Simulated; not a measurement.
# WGe2, HSE06: a self-consistent calculation at fixed positions

Program: an electronic-structure code (development build), plane waves with its own PAW datasets. The cell is a known structure type with other elements put in, at an estimated volume. It was generated, and needn't be a real material.

## Input

Lengths are in Å, energies in eV and positions fractional. Keys for the starting density, mixing and convergence are left out.

```yaml
crystal:
  lattice:
    - [0.0, 3.340207, 0.0]
    - [3.340207, 0.0, 0.0]
    - [1.670104, 1.670104, -4.097265]
  atoms:
    - { symbol: W, position: [0.0, 0.0, 0.0], spin: 1.0 }
    - { symbol: Ge, position: [0.333, 0.333, 0.334], spin: 0.0 }
    - { symbol: Ge, position: [0.667, 0.667, 0.666], spin: 0.0 }
kpoints:
  mp_grid: { grid: [4, 4, 3], shift: [0, 0, 0] }
magnetization:
  spin_polarized: true
scf:
  occupations: { method: gaussian, width: 0.0619 }
hamiltonian:
  pseudopotentials: { kind: paw }
  xc: hse06
basis:
  ecutwfc: 420
```

## Result

The hybrid ran on the mesh above. Its free energy and density were then corrected to a 6×6×5 mesh, by adding the change that a PBE run showed between the two meshes.

- Free energy: -18977.2531 eV per cell, -6325.7510 eV per atom (its zero depends on the PAW datasets)
- Valence electrons: 42
- k-points at the start of the run: 17
- Spin: collinear
- Total spin moment of the cell: about 0.1 μB

Electrons near each atom are the smooth valence density's integral over a sphere (radii in Å: W 1.40, Ge 1.40). The spheres may overlap, only waves up to 11 Å⁻¹ are summed, and the values aren't ionic charges. The spin moments are the program's own, from other spheres that don't overlap.

| Atom | Electrons | Spin moment, μB |
|---|---|---|
| W 1 | 12.56 | 0.04 |
| Ge 2 | 13.31 | 0.03 |
| Ge 3 | 13.31 | 0.03 |

Long-wave Fourier components of the smooth valence density, as its integral over the cell times exp(-iG·r), in electrons:

| h k l | d, Å | Re | Im |
|---|---|---|---|
| 0 0 1 | 4.097 | -1.55 | 0.00 |
| 0 1 0 | 3.093 | -2.20 | 0.00 |
| 0 1 1 | 3.093 | -2.20 | 0.00 |
| 1 0 0 | 3.093 | -2.20 | 0.00 |
| 1 0 1 | 3.093 | -2.20 | 0.00 |
| 1 1 1 | 2.362 | 21.8 | 0.00 |
| 1 -1 0 | 2.362 | 21.8 | 0.00 |
| 0 1 2 | 2.115 | 19.5 | 0.00 |
| 0 1 -1 | 2.115 | 19.4 | 0.00 |
| 1 0 2 | 2.115 | 19.5 | 0.00 |
| 1 0 -1 | 2.115 | 19.4 | 0.00 |
| 0 0 2 | 2.049 | -3.45 | 0.00 |
| 1 1 0 | 2.046 | -3.47 | 0.00 |
| 1 1 2 | 2.046 | -3.47 | 0.00 |

This state isn't known to be the ground state.
